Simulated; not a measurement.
# DyAl3Rh8SrAs4, PBE: a self-consistent calculation at fixed positions

Program: an electronic-structure code (development build), plane waves with its own PAW datasets. The cell is a stack of two films. It was generated, and needn't be a real material.

## Input

Lengths are in Å, energies in eV and positions fractional. Keys for the starting density, mixing and convergence are left out.

```yaml
crystal:
  lattice:
    - [3.980066, 0.012593, 0.025085]
    - [0.026022, 8.111249, 0.008272]
    - [0.057048, 0.009104, 9.075379]
  atoms:
    - { symbol: Dy, position: [0.656911, 0.956469, 0.079756] }
    - { symbol: Al, position: [0.17614, 0.217465, 0.274424] }
    - { symbol: Al, position: [0.149099, 0.443486, 0.093576] }
    - { symbol: Al, position: [0.165212, 0.694277, 0.254514] }
    - { symbol: Rh, position: [0.665431, 0.290246, 0.088235] }
    - { symbol: Rh, position: [0.71674, 0.622398, 0.075297] }
    - { symbol: Sr, position: [0.896477, 0.85701, 0.776139] }
    - { symbol: As, position: [0.422777, 0.53955, 0.877472] }
    - { symbol: As, position: [0.424269, 0.11898, 0.889072] }
    - { symbol: As, position: [0.394906, 0.815296, 0.552387] }
    - { symbol: Rh, position: [0.907482, 0.637091, 0.469376] }
    - { symbol: Rh, position: [0.915164, 0.011655, 0.467666] }
    - { symbol: Rh, position: [0.927295, 0.323059, 0.821573] }
    - { symbol: As, position: [0.941503, 0.335121, 0.579148] }
    - { symbol: Rh, position: [0.411564, 0.130675, 0.662571] }
    - { symbol: Rh, position: [0.451954, 0.53342, 0.654596] }
    - { symbol: Rh, position: [0.428147, 0.336383, 0.438815] }
kpoints:
  mp_grid: { grid: [5, 3, 2], shift: [0.0, 0.5, 0.5] }
magnetization:
  spin_polarized: false
scf:
  occupations: { method: fermi_dirac }
  lower_state_search: "off"
hamiltonian:
  pseudopotentials: { kind: paw }
  xc: pbe
basis:
  ecutwfc: 420
```

## Result

- Free energy: -86405.7152 eV per cell, -5082.6891 eV per atom (its zero depends on the PAW datasets)
- Energy extrapolated to zero smearing: -86405.2232 eV per cell
- Valence electrons: 235
- k-points at the start of the run: 15
- Spin: not polarised

Electrons near each atom are the smooth valence density's integral over a sphere (radii in Å: Dy 1.40, Al 1.40, Rh 1.40, Sr 1.40, As 1.40). The spheres may overlap, only waves up to 11 Å⁻¹ are summed, and the values aren't ionic charges.

| Atom | Electrons |
|---|---|
| Dy 1 | 18.22 |
| Al 2 | 2.77 |
| Al 3 | 3.07 |
| Al 4 | 2.33 |
| Rh 5 | 16.64 |
| Rh 6 | 16.66 |
| Sr 7 | 8.24 |
| As 8 | 15.04 |
| As 9 | 15.02 |
| As 10 | 14.30 |
| Rh 11 | 16.40 |
| Rh 12 | 16.11 |
| Rh 13 | 16.52 |
| As 14 | 14.79 |
| Rh 15 | 16.70 |
| Rh 16 | 16.89 |
| Rh 17 | 16.71 |

Long-wave Fourier components of the smooth valence density, as its integral over the cell times exp(-iG·r), in electrons:

| h k l | d, Å | Re | Im |
|---|---|---|---|
| 0 0 1 | 9.075 | -14.2 | 37.1 |
| 0 1 0 | 8.111 | -14.1 | -24.0 |
| 0 1 1 | 6.053 | 16.3 | -11.2 |
| 0 1 -1 | 6.042 | -11.5 | 2.24 |
| 0 0 2 | 4.537 | 48.4 | -23.1 |
| 0 2 0 | 4.056 | 4.88 | -3.15 |
| 1 0 0 | 3.980 | -31.3 | 26.4 |
| 0 1 2 | 3.963 | 10.7 | 6.35 |
| 0 1 -2 | 3.957 | -6.40 | 13.0 |
| 0 2 1 | 3.705 | 14.2 | -5.71 |
| 0 2 -1 | 3.700 | 2.51 | -13.6 |
| 1 0 1 | 3.662 | 0.43 | 17.3 |
| 1 0 -1 | 3.628 | -45.2 | 34.0 |
| 1 1 0 | 3.582 | -4.92 | 5.56 |

This state isn't known to be the ground state.
